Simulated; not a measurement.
# Pd2Al3, PBE: a self-consistent calculation at fixed positions

Program: an electronic-structure code (development build), plane waves with its own PAW datasets. The cell is a crystal's, with a point defect. It was generated, and needn't be a real material.

## Input

Lengths are in Å, energies in eV and positions fractional. Keys for the starting density, mixing and convergence are left out.

```yaml
crystal:
  lattice:
    - [2.803159, 4.742332, -0.085823]
    - [-2.849968, 4.769357, 0.002724]
    - [-0.068698, -0.037223, 4.287905]
  atoms:
    - { symbol: Pd, position: [0.361763, 0.342502, 0.016894] }
    - { symbol: Pd, position: [0.569416, 0.701211, 0.991879] }
    - { symbol: Al, position: [0.495202, 0.476032, 0.522919] }
    - { symbol: Al, position: [0.480374, 0.99196, 0.39817] }
    - { symbol: Al, position: [0.006751, 0.554463, 0.494049] }
kpoints:
  mp_grid: { grid: [4, 4, 4], shift: [0.0, 0.5, 0.5] }
magnetization:
  spin_polarized: false
scf:
  occupations: { method: fermi_dirac }
  lower_state_search: "off"
hamiltonian:
  pseudopotentials: { kind: paw }
  xc: pbe
basis:
  ecutwfc: 420
```

## Result

- Free energy: -15558.2757 eV per cell, -3111.6551 eV per atom (its zero depends on the PAW datasets)
- Energy extrapolated to zero smearing: -15558.2340 eV per cell
- Valence electrons: 45
- k-points at the start of the run: 32
- Spin: not polarised

Electrons near each atom are the smooth valence density's integral over a sphere (radii in Å: Pd 1.40, Al 1.40). The spheres may overlap, only waves up to 11 Å⁻¹ are summed, and the values aren't ionic charges.

| Atom | Electrons |
|---|---|
| Pd 1 | 17.40 |
| Pd 2 | 17.34 |
| Al 3 | 2.30 |
| Al 4 | 2.29 |
| Al 5 | 1.89 |

Long-wave Fourier components of the smooth valence density, as its integral over the cell times exp(-iG·r), in electrons:

| h k l | d, Å | Re | Im |
|---|---|---|---|
| 0 1 0 | 4.880 | -14.3 | 2.16 |
| 1 0 0 | 4.837 | -25.0 | -5.47 |
| 1 1 0 | 4.755 | -7.54 | 0.12 |
| 0 0 1 | 4.286 | 25.3 | -1.47 |
| 1 0 -1 | 3.267 | -17.2 | -4.63 |
| 0 1 1 | 3.250 | -11.3 | 1.41 |
| 1 1 -1 | 3.212 | -6.34 | -1.59 |
| 0 1 -1 | 3.191 | -7.88 | 1.20 |
| 1 1 1 | 3.156 | -2.71 | 0.03 |
| 1 0 1 | 3.151 | -19.4 | -3.34 |
| 1 -1 0 | 2.825 | 18.3 | 6.77 |
| 1 2 0 | 2.777 | 20.9 | -1.67 |
| 2 1 0 | 2.753 | 15.6 | 4.85 |
| 0 2 0 | 2.440 | -11.3 | 3.22 |

This state isn't known to be the ground state.
